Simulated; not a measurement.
# MnAuSb, r2SCAN: a self-consistent calculation at fixed positions

Program: an electronic-structure code (development build), plane waves with its own PAW datasets. The cell is strained, with displaced atoms. It was generated, and needn't be a real material.

## Input

Lengths are in Å, energies in eV and positions fractional. Keys for the starting density, mixing and convergence are left out.

```yaml
crystal:
  lattice:
    - [-0.013936, 3.173867, 3.101996]
    - [3.142336, 0.000535, 3.087526]
    - [3.126903, 3.143964, 0.015968]
  atoms:
    - { symbol: Mn, position: [0.561614, 0.474268, 0.475395] }
    - { symbol: Au, position: [0.285494, 0.196573, 0.287662] }
    - { symbol: Sb, position: [0.031793, 0.98567, 0.990649] }
kpoints:
  mp_grid: { grid: [5, 5, 5], shift: [0.5, 0.5, 0.0] }
magnetization:
  spin_polarized: false
scf:
  occupations: { method: fermi_dirac }
  lower_state_search: "off"
hamiltonian:
  pseudopotentials: { kind: paw }
  xc: r2scan
basis:
  ecutwfc: 500
```

## Result

- Free energy: -23563.4924 eV per cell, -7854.4975 eV per atom (its zero depends on the PAW datasets)
- Energy extrapolated to zero smearing: -23563.3727 eV per cell
- Valence electrons: 49
- k-points at the start of the run: 63
- Spin: not polarised

Electrons near each atom are the smooth valence density's integral over a sphere (radii in Å: Mn 1.40, Au 1.40, Sb 1.40). The spheres may overlap, only waves up to 11 Å⁻¹ are summed, and the values aren't ionic charges.

| Atom | Electrons |
|---|---|
| Mn 1 | 14.24 |
| Au 2 | 18.16 |
| Sb 3 | 13.19 |

Long-wave Fourier components of the smooth valence density, as its integral over the cell times exp(-iG·r), in electrons:

| h k l | d, Å | Re | Im |
|---|---|---|---|
| 1 0 0 | 3.635 | -3.69 | -10.8 |
| 1 1 1 | 3.614 | 0.33 | 13.7 |
| 0 1 0 | 3.612 | 3.19 | -13.7 |
| 0 0 1 | 3.589 | -4.41 | -14.2 |
| 1 0 1 | 3.158 | 8.60 | 1.65 |
| 0 1 1 | 3.142 | 7.12 | 3.49 |
| 1 1 0 | 3.087 | 7.40 | -4.72 |
| 1 -1 0 | 2.238 | 20.6 | -10.7 |
| 2 1 1 | 2.218 | 21.6 | -8.12 |
| 1 1 2 | 2.217 | 22.6 | -2.18 |
| 1 2 1 | 2.202 | 22.7 | 2.73 |
| 1 0 -1 | 2.201 | 21.6 | -5.81 |
| 0 1 -1 | 2.197 | 21.6 | 4.69 |
| 2 0 1 | 1.910 | 3.43 | 7.27 |

This state isn't known to be the ground state.
